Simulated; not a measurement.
# As4La4Li4, PBE: a self-consistent calculation at fixed positions

Program: an electronic-structure code (development build), plane waves with its own PAW datasets. The cell is a known structure type with other elements put in, then strained and with its atoms displaced. It was generated, and needn't be a real material.

## Input

Lengths are in Å, energies in eV and positions fractional. Keys for the starting density, mixing and convergence are left out.

```yaml
crystal:
  lattice:
    - [7.811574, 0.076607, 0.004529]
    - [0.045246, 4.515436, -0.053891]
    - [0.004762, -0.095952, 8.043843]
  atoms:
    - { symbol: As, position: [0.275745, 0.2233, 0.412214] }
    - { symbol: As, position: [0.228636, 0.738874, 0.900984] }
    - { symbol: As, position: [0.78957, 0.237106, 0.101773] }
    - { symbol: As, position: [0.713413, 0.769834, 0.580368] }
    - { symbol: La, position: [6.1e-05, 0.240675, 0.709363] }
    - { symbol: La, position: [0.504426, 0.747254, 0.223027] }
    - { symbol: La, position: [0.500646, 0.270928, 0.784443] }
    - { symbol: La, position: [0.984889, 0.751572, 0.3003] }
    - { symbol: Li, position: [0.154106, 0.263933, 0.074321] }
    - { symbol: Li, position: [0.348472, 0.771567, 0.56356] }
    - { symbol: Li, position: [0.667357, 0.26731, 0.431329] }
    - { symbol: Li, position: [0.824122, 0.714356, 0.93389] }
kpoints:
  mp_grid: { grid: [3, 4, 3], shift: [0.5, 0.5, 0.5] }
magnetization:
  spin_polarized: false
scf:
  occupations: { method: gaussian, width: 0.0669 }
  lower_state_search: "off"
hamiltonian:
  pseudopotentials: { kind: paw }
  xc: pbe
basis:
  ecutwfc: 420
```

## Result

- Free energy: -45255.2232 eV per cell, -3771.2686 eV per atom (its zero depends on the PAW datasets)
- Energy extrapolated to zero smearing: -45255.2151 eV per cell
- Valence electrons: 116
- k-points at the start of the run: 18
- Spin: not polarised

Electrons near each atom are the smooth valence density's integral over a sphere (radii in Å: As 1.40, La 1.40, Li 1.40). The spheres may overlap, only waves up to 11 Å⁻¹ are summed, and the values aren't ionic charges.

| Atom | Electrons |
|---|---|
| As 1 | 14.06 |
| As 2 | 14.02 |
| As 3 | 14.06 |
| As 4 | 14.10 |
| La 5 | 8.19 |
| La 6 | 8.19 |
| La 7 | 8.19 |
| La 8 | 8.22 |
| Li 9 | 2.71 |
| Li 10 | 2.85 |
| Li 11 | 2.86 |
| Li 12 | 2.74 |

Long-wave Fourier components of the smooth valence density, as its integral over the cell times exp(-iG·r), in electrons:

| h k l | d, Å | Re | Im |
|---|---|---|---|
| 0 0 1 | 8.042 | -3.34 | -0.90 |
| 1 0 0 | 7.810 | -0.32 | 1.00 |
| 1 0 1 | 5.607 | 8.79 | -1.86 |
| 1 0 -1 | 5.599 | 2.72 | 0.65 |
| 0 1 0 | 4.514 | 2.61 | 0.12 |
| 0 0 2 | 4.021 | 3.50 | 1.53 |
| 0 1 -1 | 3.977 | 2.57 | 0.83 |
| 1 1 0 | 3.942 | -0.21 | -2.14 |
| 2 0 0 | 3.905 | -24.3 | 1.64 |
| 0 1 1 | 3.897 | -10.5 | -2.47 |
| 1 -1 0 | 3.875 | 0.90 | 3.11 |
| 1 0 2 | 3.577 | 34.6 | -0.74 |
| 1 0 -2 | 3.573 | -34.9 | 0.83 |
| 1 1 -1 | 3.568 | 32.8 | -0.07 |

This state isn't known to be the ground state.
